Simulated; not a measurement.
# Zn4O4, r2SCAN: a self-consistent calculation at fixed positions

Program: an electronic-structure code (development build), plane waves with its own PAW datasets. The cell is strained, with displaced atoms. It was generated, and needn't be a real material.

## Input

Lengths are in Å, energies in eV and positions fractional. Keys for the starting density, mixing and convergence are left out.

```yaml
crystal:
  lattice:
    - [4.891287, 2.81559, 0.065948]
    - [-1.615711, 2.790099, 0.032771]
    - [0.026566, 0.075939, 5.091573]
  atoms:
    - { symbol: Zn, position: [0.170197, 0.492158, 0.992454] }
    - { symbol: Zn, position: [0.666476, 0.008885, 0.002048] }
    - { symbol: Zn, position: [0.331841, 0.988484, 0.493829] }
    - { symbol: Zn, position: [0.837153, 0.492422, 0.503632] }
    - { symbol: O, position: [0.157118, 0.511453, 0.3896] }
    - { symbol: O, position: [0.657636, 0.994663, 0.375565] }
    - { symbol: O, position: [0.340626, 0.980069, 0.902148] }
    - { symbol: O, position: [0.832339, 0.52353, 0.88386] }
kpoints:
  mp_grid: { grid: [3, 6, 4], shift: [0.0, 0.0, 0.0] }
magnetization:
  spin_polarized: false
scf:
  occupations: { method: gaussian, width: 0.1378 }
  lower_state_search: "off"
hamiltonian:
  pseudopotentials: { kind: paw }
  xc: r2scan
basis:
  ecutwfc: 500
```

## Result

- Free energy: -15579.4481 eV per cell, -1947.4310 eV per atom (its zero depends on the PAW datasets)
- Energy extrapolated to zero smearing: -15579.4481 eV per cell
- Valence electrons: 72
- k-points at the start of the run: 38
- Spin: not polarised

Electrons near each atom are the smooth valence density's integral over a sphere (radii in Å: Zn 1.40, O 0.95). The spheres may overlap, only waves up to 11 Å⁻¹ are summed, and the values aren't ionic charges.

| Atom | Electrons |
|---|---|
| Zn 1 | 11.92 |
| Zn 2 | 12.12 |
| Zn 3 | 11.86 |
| Zn 4 | 11.95 |
| O 5 | 5.78 |
| O 6 | 5.77 |
| O 7 | 5.78 |
| O 8 | 5.77 |

Long-wave Fourier components of the smooth valence density, as its integral over the cell times exp(-iG·r), in electrons:

| h k l | d, Å | Re | Im |
|---|---|---|---|
| 1 0 0 | 5.643 | -0.15 | -0.12 |
| 0 0 1 | 5.090 | 0.47 | -0.37 |
| 1 0 1 | 3.825 | -1.21 | 0.94 |
| 1 0 -1 | 3.736 | -0.81 | -0.74 |
| 0 1 0 | 3.224 | 0.01 | 1.10 |
| 2 0 0 | 2.821 | -23.9 | -0.02 |
| 1 -1 0 | 2.803 | -26.3 | 0.37 |
| 1 1 0 | 2.796 | -24.4 | -0.30 |
| 0 1 1 | 2.749 | 0.20 | -2.11 |
| 0 1 -1 | 2.698 | 0.96 | 1.14 |
| 0 0 2 | 2.545 | 33.2 | 16.5 |
| 2 0 1 | 2.493 | -9.86 | -15.7 |
| 1 1 1 | 2.481 | 7.58 | 16.7 |
| 1 -1 -1 | 2.461 | -6.95 | 15.2 |

This state isn't known to be the ground state.
